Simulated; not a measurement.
# Th2Ge2, a composed functional: a self-consistent calculation at fixed positions

Program: an electronic-structure code (development build), plane waves with its own PAW datasets. The cell is strained, with displaced atoms. It was generated, and needn't be a real material.

## Input

Lengths are in Å, energies in eV and positions fractional. Keys for the starting density, mixing and convergence are left out.

```yaml
crystal:
  lattice:
    - [-3.054559, -0.020777, 3.067079]
    - [3.054156, -0.011845, 3.066677]
    - [0.008932, 6.127924, -0.032622]
  atoms:
    - { symbol: Th, position: [0.956318, 0.000627, 0.994395] }
    - { symbol: Th, position: [0.496261, 0.498781, 0.499568] }
    - { symbol: Ge, position: [0.009208, 0.013929, 0.479086] }
    - { symbol: Ge, position: [0.506589, 0.521854, 0.997492] }
kpoints:
  mp_grid: { grid: [3, 3, 2], shift: [0, 0, 0] }
magnetization:
  spin_polarized: false
scf:
  occupations: { method: fermi_dirac }
hamiltonian:
  pseudopotentials: { kind: paw }
  xc: { preset: r2scan0, exx: 0.097 }
basis:
  ecutwfc: 500
```

## Result

The hybrid ran on the mesh above. Its free energy and density were then corrected to a 4×4×3 mesh, by adding the change that an r2SCAN run showed between the two meshes.

- Free energy: -35095.0821 eV per cell, -8773.7705 eV per atom (its zero depends on the PAW datasets)
- Valence electrons: 52
- k-points at the start of the run: 10
- Spin: not polarised

Electrons near each atom are the smooth valence density's integral over a sphere (radii in Å: Th 1.40, Ge 1.40). The spheres may overlap, only waves up to 11 Å⁻¹ are summed, and the values aren't ionic charges.

| Atom | Electrons |
|---|---|
| Th 1 | 8.42 |
| Th 2 | 8.40 |
| Ge 3 | 13.13 |
| Ge 4 | 13.16 |

Long-wave Fourier components of the smooth valence density, as its integral over the cell times exp(-iG·r), in electrons:

| h k l | d, Å | Re | Im |
|---|---|---|---|
| 0 0 1 | 6.128 | 0.11 | -1.19 |
| 1 0 0 | 4.329 | -0.26 | 1.46 |
| 0 1 0 | 4.328 | 0.07 | 0.50 |
| 1 0 -1 | 3.551 | -11.3 | 3.98 |
| 0 1 -1 | 3.544 | -10.9 | 3.82 |
| 0 1 1 | 3.526 | -11.2 | 1.06 |
| 1 0 1 | 3.519 | -11.6 | 1.17 |
| 1 1 0 | 3.067 | 27.1 | -2.12 |
| 0 0 2 | 3.064 | 27.1 | 3.19 |
| 1 -1 0 | 3.054 | 27.2 | 2.34 |
| 1 1 -1 | 2.754 | 0.08 | 1.35 |
| 1 -1 -1 | 2.737 | -0.06 | 2.34 |
| 1 1 1 | 2.731 | -0.26 | -0.57 |
| 1 -1 1 | 2.730 | -0.07 | 0.39 |

This state isn't known to be the ground state.
